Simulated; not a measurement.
# Ag5Ba2LaS6, r2SCAN: a self-consistent calculation at fixed positions

Program: an electronic-structure code (development build), plane waves with its own PAW datasets. The cell is strained, with displaced atoms. It was generated, and needn't be a real material.

## Input

Lengths are in Å, energies in eV and positions fractional. Keys for the starting density, mixing and convergence are left out.

```yaml
crystal:
  lattice:
    - [-0.029966, 4.269637, -0.093983]
    - [7.118056, -2.184096, -0.088019]
    - [1.177232, 0.241651, -11.309674]
  atoms:
    - { symbol: Ag, position: [0.035439, 0.040776, 0.729937] }
    - { symbol: Ag, position: [0.949968, 0.953175, 0.256023] }
    - { symbol: Ag, position: [0.996034, 0.994893, 0.004655] }
    - { symbol: Ba, position: [0.244854, 0.496124, 0.292369] }
    - { symbol: Ba, position: [0.727162, 0.479547, 0.709912] }
    - { symbol: La, position: [0.505225, 0.991377, 0.489795] }
    - { symbol: S, position: [0.164605, 0.31281, 0.896944] }
    - { symbol: S, position: [0.855482, 0.695128, 0.102397] }
    - { symbol: S, position: [0.143217, 0.260864, 0.561084] }
    - { symbol: S, position: [0.873128, 0.72481, 0.449069] }
    - { symbol: Ag, position: [0.340658, 0.703909, 0.979061] }
    - { symbol: Ag, position: [0.64422, 0.287625, 0.027231] }
    - { symbol: S, position: [0.39011, 0.836271, 0.738081] }
    - { symbol: S, position: [0.551224, 0.187267, 0.251814] }
kpoints:
  mp_grid: { grid: [5, 3, 2], shift: [0.5, 0.5, 0.5] }
magnetization:
  spin_polarized: false
scf:
  occupations: { method: fermi_dirac }
  lower_state_search: "off"
hamiltonian:
  pseudopotentials: { kind: paw }
  xc: r2scan
basis:
  ecutwfc: 500
```

## Result

- Free energy: -61665.1723 eV per cell, -4404.6552 eV per atom (its zero depends on the PAW datasets)
- Energy extrapolated to zero smearing: -61665.1723 eV per cell
- Valence electrons: 162
- k-points at the start of the run: 15
- Spin: not polarised

Electrons near each atom are the smooth valence density's integral over a sphere (radii in Å: Ag 1.40, Ba 1.40, La 1.40, S 1.32). The spheres may overlap, only waves up to 11 Å⁻¹ are summed, and the values aren't ionic charges.

| Atom | Electrons |
|---|---|
| Ag 1 | 18.17 |
| Ag 2 | 18.04 |
| Ag 3 | 18.20 |
| Ba 4 | 7.34 |
| Ba 5 | 7.34 |
| La 6 | 8.12 |
| S 7 | 5.38 |
| S 8 | 5.48 |
| S 9 | 5.44 |
| S 10 | 5.37 |
| Ag 11 | 18.00 |
| Ag 12 | 18.00 |
| S 13 | 5.35 |
| S 14 | 5.37 |

Long-wave Fourier components of the smooth valence density, as the integral over the cell of the density times exp(-iG·r), in electrons:

| h k l | d, Å | Re | Im |
|---|---|---|---|
| 0 0 1 | 11.277 | 34.9 | -1.61 |
| 0 1 0 | 7.050 | 34.9 | -0.08 |
| 0 1 1 | 6.338 | 4.24 | 0.11 |
| 0 1 -1 | 5.673 | -5.76 | 0.60 |
| 0 0 2 | 5.638 | 11.8 | -5.08 |
| 0 1 2 | 4.694 | -18.3 | -1.72 |
| 0 1 -2 | 4.161 | -3.18 | 5.07 |
| 1 -1 0 | 4.105 | 23.5 | -1.55 |
| 1 0 0 | 4.062 | 22.8 | -0.84 |
| 1 0 1 | 3.920 | 11.4 | 0.11 |
| 1 -1 1 | 3.866 | -5.48 | -1.11 |
| 1 -1 -1 | 3.849 | 1.93 | -0.32 |
| 0 0 3 | 3.759 | 43.5 | -2.65 |
| 1 0 -1 | 3.731 | -10.9 | -0.56 |

This state isn't known to be the ground state.
